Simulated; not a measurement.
# Sn4Ti4Pt4, a composed functional: a self-consistent calculation at fixed positions

Program: an electronic-structure code (development build), plane waves with its own PAW datasets. The cell is a slab in vacuum. It was generated, and needn't be a real material.

## Input

Lengths are in Å, energies in eV and positions fractional. Keys for the starting density, mixing and convergence are left out.

```yaml
crystal:
  lattice:
    - [4.382266, 0.0, 0.0]
    - [-2.19716, -3.901861, 0.0]
    - [0.0, 0.0, 29.37995137]
  atoms:
    - { symbol: Sn, position: [0.704711, 0.264521, 0.34451415] }
    - { symbol: Sn, position: [0.982559, 0.858423, 0.48205209] }
    - { symbol: Sn, position: [0.421341, 0.610673, 0.59935281] }
    - { symbol: Sn, position: [0.746995, 0.239108, 0.71068706] }
    - { symbol: Ti, position: [0.155864, 0.899217, 0.28931294] }
    - { symbol: Ti, position: [0.399472, 0.536204, 0.40416577] }
    - { symbol: Ti, position: [0.693596, 0.199685, 0.53639379] }
    - { symbol: Ti, position: [0.109164, 0.988454, 0.66664064] }
    - { symbol: Pt, position: [0.369763, 0.548235, 0.30776949] }
    - { symbol: Pt, position: [0.811058, 0.267619, 0.43907143] }
    - { symbol: Pt, position: [0.079494, 0.9194, 0.57239233] }
    - { symbol: Pt, position: [0.442087, 0.625988, 0.6814192] }
kpoints:
  mp_grid: { grid: [5, 5, 1], shift: [0.0, 0.5, 0.0] }
magnetization:
  spin_polarized: false
scf:
  occupations: { method: fermi_dirac }
  lower_state_search: "off"
hamiltonian:
  pseudopotentials: { kind: paw }
  xc: { exchange: r2scan, correlation: pbe }
efield:
  axis: 3
  dipole_correction: true
basis:
  ecutwfc: 500
```

## Result

- Free energy: -84312.5657 eV per cell, -7026.0471 eV per atom (its zero depends on the PAW datasets)
- Energy extrapolated to zero smearing: -84312.5234 eV per cell
- Valence electrons: 176
- k-points at the start of the run: 13
- Spin: not polarised

Electrons near each atom are the smooth valence density's integral over a sphere (radii in Å: Sn 1.40, Ti 1.40, Pt 1.40). The spheres may overlap, only waves up to 11 Å⁻¹ are summed, and the values aren't ionic charges.

| Atom | Electrons |
|---|---|
| Sn 1 | 12.44 |
| Sn 2 | 12.36 |
| Sn 3 | 12.54 |
| Sn 4 | 12.40 |
| Ti 5 | 10.94 |
| Ti 6 | 10.66 |
| Ti 7 | 10.69 |
| Ti 8 | 10.96 |
| Pt 9 | 17.26 |
| Pt 10 | 17.13 |
| Pt 11 | 17.26 |
| Pt 12 | 17.40 |

Long-wave Fourier components of the smooth valence density, as the integral over the cell of the density times exp(-iG·r), in electrons:

| h k l | d, Å | Re | Im |
|---|---|---|---|
| 0 0 1 | 29.380 | -113 | 3.94 |
| 0 0 2 | 14.690 | -2.06 | -5.89 |
| 0 0 3 | 9.793 | 47.2 | 4.64 |
| 0 0 4 | 7.345 | -5.76 | -0.93 |
| 0 0 5 | 5.876 | -33.2 | -2.46 |
| 0 0 6 | 4.897 | 8.44 | 3.09 |
| 0 0 7 | 4.197 | 42.3 | -2.17 |
| 0 1 0 | 3.902 | -3.75 | 0.35 |
| 0 1 1 | 3.868 | -8.95 | 12.6 |
| 0 1 -1 | 3.868 | 4.75 | -10.4 |
| 1 -1 0 | 3.824 | 0.09 | 7.31 |
| 1 0 0 | 3.818 | -5.18 | -2.38 |
| 1 -1 1 | 3.792 | -2.88 | 6.27 |
| 1 -1 -1 | 3.792 | 1.93 | -8.53 |

This state isn't known to be the ground state.
